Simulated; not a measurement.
# Gd2Ge2Ti2, LDA +U: a self-consistent calculation at fixed positions

Program: an electronic-structure code (development build), plane waves with its own PAW datasets. The cell is strained, with displaced atoms. It was generated, and needn't be a real material.

## Input

Lengths are in Å, energies in eV and positions fractional. Keys for the starting density, mixing and convergence are left out.

```yaml
crystal:
  lattice:
    - [-0.001219, 4.153272, 0.002547]
    - [4.083128, -0.001219, -0.014214]
    - [2.067997, 2.07118, -7.908963]
  atoms:
    - { symbol: Gd, position: [0.351766, 0.322953, 0.348999] }
    - { symbol: Gd, position: [0.70023, 0.700943, 0.654424] }
    - { symbol: Ge, position: [0.130475, 0.116951, 0.770016] }
    - { symbol: Ge, position: [0.855293, 0.871377, 0.245993] }
    - { symbol: Ti, position: [0.990304, 0.504835, 0.995831] }
    - { symbol: Ti, position: [0.526269, 0.024749, 0.000785] }
kpoints:
  mp_grid: { grid: [5, 5, 3], shift: [0.0, 0.0, 0.5] }
magnetization:
  spin_polarized: false
scf:
  occupations: { method: fermi_dirac }
hamiltonian:
  pseudopotentials: { kind: paw }
  xc: lda
  hubbard:
    projectors: all-electron-ortho-atomic
    sites:
      - { species: Gd, l: f, u_eff: 2.54 }
      - { species: Ti, l: d, u_eff: 2.4 }
basis:
  ecutwfc: 420
```

## Result

- Free energy: -31567.5332 eV per cell, -5261.2555 eV per atom (its zero depends on the PAW datasets)
- Energy extrapolated to zero smearing: -31567.3717 eV per cell
- Valence electrons: 88
- k-points at the start of the run: 38
- Spin: not polarised

Electrons near each atom are the smooth valence density's integral over a sphere (radii in Å: Gd 1.40, Ge 1.40, Ti 1.40). The spheres may overlap, only waves up to 11 Å⁻¹ are summed, and the values aren't ionic charges.

| Atom | Electrons |
|---|---|
| Gd 1 | 15.92 |
| Gd 2 | 15.93 |
| Ge 3 | 13.17 |
| Ge 4 | 13.13 |
| Ti 5 | 10.81 |
| Ti 6 | 10.80 |

Eigenvalues of the Hubbard occupation matrices (for one spin):

- Gd 1 4f: 0.01 0.01 0.01 0.94 0.95 0.95 0.97
- Gd 2 4f: 0.01 0.01 0.01 0.94 0.95 0.96 0.96
- Ti 5 3d: 0.18 0.20 0.29 0.30 0.41
- Ti 6 3d: 0.18 0.20 0.26 0.29 0.46

Long-wave Fourier components of the smooth valence density, as its integral over the cell times exp(-iG·r), in electrons:

| h k l | d, Å | Re | Im |
|---|---|---|---|
| 0 0 1 | 7.903 | 5.27 | 0.34 |
| 1 0 0 | 4.018 | 2.87 | 4.64 |
| 1 0 1 | 4.016 | 6.35 | 4.31 |
| 0 1 1 | 3.960 | 2.61 | -0.40 |
| 0 0 2 | 3.951 | -13.4 | 2.82 |
| 0 1 0 | 3.947 | 6.26 | 0.23 |
| 1 0 -1 | 3.264 | 7.73 | -3.27 |
| 1 0 2 | 3.260 | 11.3 | -1.27 |
| 0 1 2 | 3.238 | 9.91 | -2.82 |
| 0 1 -1 | 3.217 | 8.65 | -3.26 |
| 1 -1 0 | 2.913 | 25.5 | -2.22 |
| 1 1 1 | 2.911 | 25.2 | -2.60 |
| 1 -1 -1 | 2.738 | -23.3 | 0.32 |
| 1 1 2 | 2.735 | -18.2 | 3.99 |

This state isn't known to be the ground state.
